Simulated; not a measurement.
# Rh2LuSi2, a composed functional: a self-consistent calculation at fixed positions

Program: an electronic-structure code (development build), plane waves with its own PAW datasets. The cell is a known structure type with other elements put in, at an estimated volume. It was generated, and needn't be a real material.

## Input

Lengths are in Å, energies in eV and positions fractional. Keys for the starting density, mixing and convergence are left out.

```yaml
crystal:
  lattice:
    - [0.0, 4.165801, 0.0]
    - [4.165801, 0.0, 0.0]
    - [2.0829, 2.0829, -4.840265]
  atoms:
    - { symbol: Rh, position: [0.75, 0.25, 0.5] }
    - { symbol: Rh, position: [0.25, 0.75, 0.5] }
    - { symbol: Lu, position: [0.0, 0.0, 0.0] }
    - { symbol: Si, position: [0.375, 0.375, 0.25] }
    - { symbol: Si, position: [0.625, 0.625, 0.75] }
kpoints:
  mp_grid: { grid: [5, 5, 4], shift: [0.0, 0.0, 0.5] }
magnetization:
  spin_polarized: false
scf:
  occupations: { method: fermi_dirac, width: 0.0283 }
  lower_state_search: "off"
hamiltonian:
  pseudopotentials: { kind: paw }
  xc: { exchange: r2scan, correlation: pbe }
basis:
  ecutwfc: 500
```

## Result

- Free energy: -28854.4183 eV per cell, -5770.8837 eV per atom (its zero depends on the PAW datasets)
- Energy extrapolated to zero smearing: -28854.4140 eV per cell
- Valence electrons: 67
- k-points at the start of the run: 30
- Spin: not polarised

Electrons near each atom are the smooth valence density's integral over a sphere (radii in Å: Rh 1.40, Lu 1.40, Si 1.40). The spheres may overlap, only waves up to 11 Å⁻¹ are summed, and the values aren't ionic charges.

| Atom | Electrons |
|---|---|
| Rh 1 | 16.54 |
| Rh 2 | 16.54 |
| Lu 3 | 22.72 |
| Si 4 | 3.84 |
| Si 5 | 3.84 |

Long-wave Fourier components of the smooth valence density, as its integral over the cell times exp(-iG·r), in electrons:

| h k l | d, Å | Re | Im |
|---|---|---|---|
| 0 0 1 | 4.840 | -7.13 | 0.00 |
| 0 1 0 | 3.826 | 16.7 | 0.00 |
| 0 1 1 | 3.826 | 16.7 | 0.00 |
| 1 0 0 | 3.826 | 16.7 | 0.00 |
| 1 0 1 | 3.826 | 16.7 | 0.00 |
| 1 1 1 | 2.946 | -2.22 | 0.00 |
| 1 -1 0 | 2.946 | -2.22 | 0.00 |
| 0 1 2 | 2.551 | 16.2 | 0.00 |
| 0 1 -1 | 2.551 | 16.2 | 0.00 |
| 1 0 2 | 2.551 | 16.2 | 0.00 |
| 1 0 -1 | 2.551 | 16.2 | 0.00 |
| 1 -1 1 | 2.516 | 33.3 | 0.00 |
| 1 -1 -1 | 2.516 | 33.3 | 0.00 |
| 1 1 0 | 2.516 | 33.3 | 0.00 |

This state isn't known to be the ground state.
